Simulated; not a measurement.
# Ge2Li2O6, PBE: a self-consistent calculation at fixed positions

Program: an electronic-structure code (development build), plane waves with its own PAW datasets. The cell is a known structure type with other elements put in, at an estimated volume. It was generated, and needn't be a real material.

## Input

Lengths are in Å, energies in eV and positions fractional. Keys for the starting density, mixing and convergence are left out.

```yaml
crystal:
  lattice:
    - [2.326584, 4.029761, 0.0]
    - [-2.326584, 4.029761, 0.0]
    - [0.0, -2.686507, 4.584135]
  atoms:
    - { symbol: Ge, position: [0.3386, 0.3386, 0.0158] }
    - { symbol: Ge, position: [0.6614, 0.6614, 0.9842] }
    - { symbol: Li, position: [0.139, 0.139, 0.417] }
    - { symbol: Li, position: [0.861, 0.861, 0.583] }
    - { symbol: O, position: [0.2987, 0.5477, 0.7821] }
    - { symbol: O, position: [0.9357, 0.2987, 0.7821] }
    - { symbol: O, position: [0.5477, 0.9357, 0.7821] }
    - { symbol: O, position: [0.7013, 0.4523, 0.2179] }
    - { symbol: O, position: [0.0643, 0.7013, 0.2179] }
    - { symbol: O, position: [0.4523, 0.0643, 0.2179] }
kpoints:
  mp_grid: { grid: [5, 5, 4], shift: [0.5, 0.5, 0.5] }
magnetization:
  spin_polarized: false
scf:
  occupations: { method: fermi_dirac }
  lower_state_search: "off"
hamiltonian:
  pseudopotentials: { kind: paw }
  xc: pbe
basis:
  ecutwfc: 420
```

## Result

- Free energy: -12400.4181 eV per cell, -1240.0418 eV per atom (its zero depends on the PAW datasets)
- Energy extrapolated to zero smearing: -12400.2469 eV per cell
- Valence electrons: 70
- k-points at the start of the run: 50
- Spin: not polarised

Electrons near each atom are the smooth valence density's integral over a sphere (radii in Å: Ge 1.40, Li 1.40, O 0.95). The spheres may overlap, only waves up to 11 Å⁻¹ are summed, and the values aren't ionic charges.

| Atom | Electrons |
|---|---|
| Ge 1 | 16.32 |
| Ge 2 | 16.32 |
| Li 3 | 3.52 |
| Li 4 | 3.52 |
| O 5 | 5.83 |
| O 6 | 5.83 |
| O 7 | 5.83 |
| O 8 | 5.83 |
| O 9 | 5.83 |
| O 10 | 5.83 |

Long-wave Fourier components of the smooth valence density, as its integral over the cell times exp(-iG·r), in electrons:

| h k l | d, Å | Re | Im |
|---|---|---|---|
| 0 0 1 | 4.584 | 25.1 | 0.00 |
| 1 1 -1 | 3.867 | -12.0 | 0.00 |
| 0 1 0 | 3.867 | -12.0 | 0.00 |
| 1 0 0 | 3.867 | -12.0 | 0.00 |
| 0 1 -1 | 3.477 | -12.9 | 0.00 |
| 1 0 -1 | 3.477 | -12.9 | 0.00 |
| 1 1 0 | 3.477 | -12.9 | 0.00 |
| 0 1 1 | 2.615 | -12.5 | 0.00 |
| 1 0 1 | 2.615 | -12.5 | 0.00 |
| 1 1 -2 | 2.615 | -12.5 | 0.00 |
| 1 2 -1 | 2.327 | 9.34 | 0.00 |
| 1 -1 0 | 2.327 | 9.34 | 0.00 |
| 2 1 -1 | 2.327 | 9.34 | 0.00 |
| 0 0 2 | 2.292 | -2.20 | 0.00 |

This state isn't known to be the ground state.
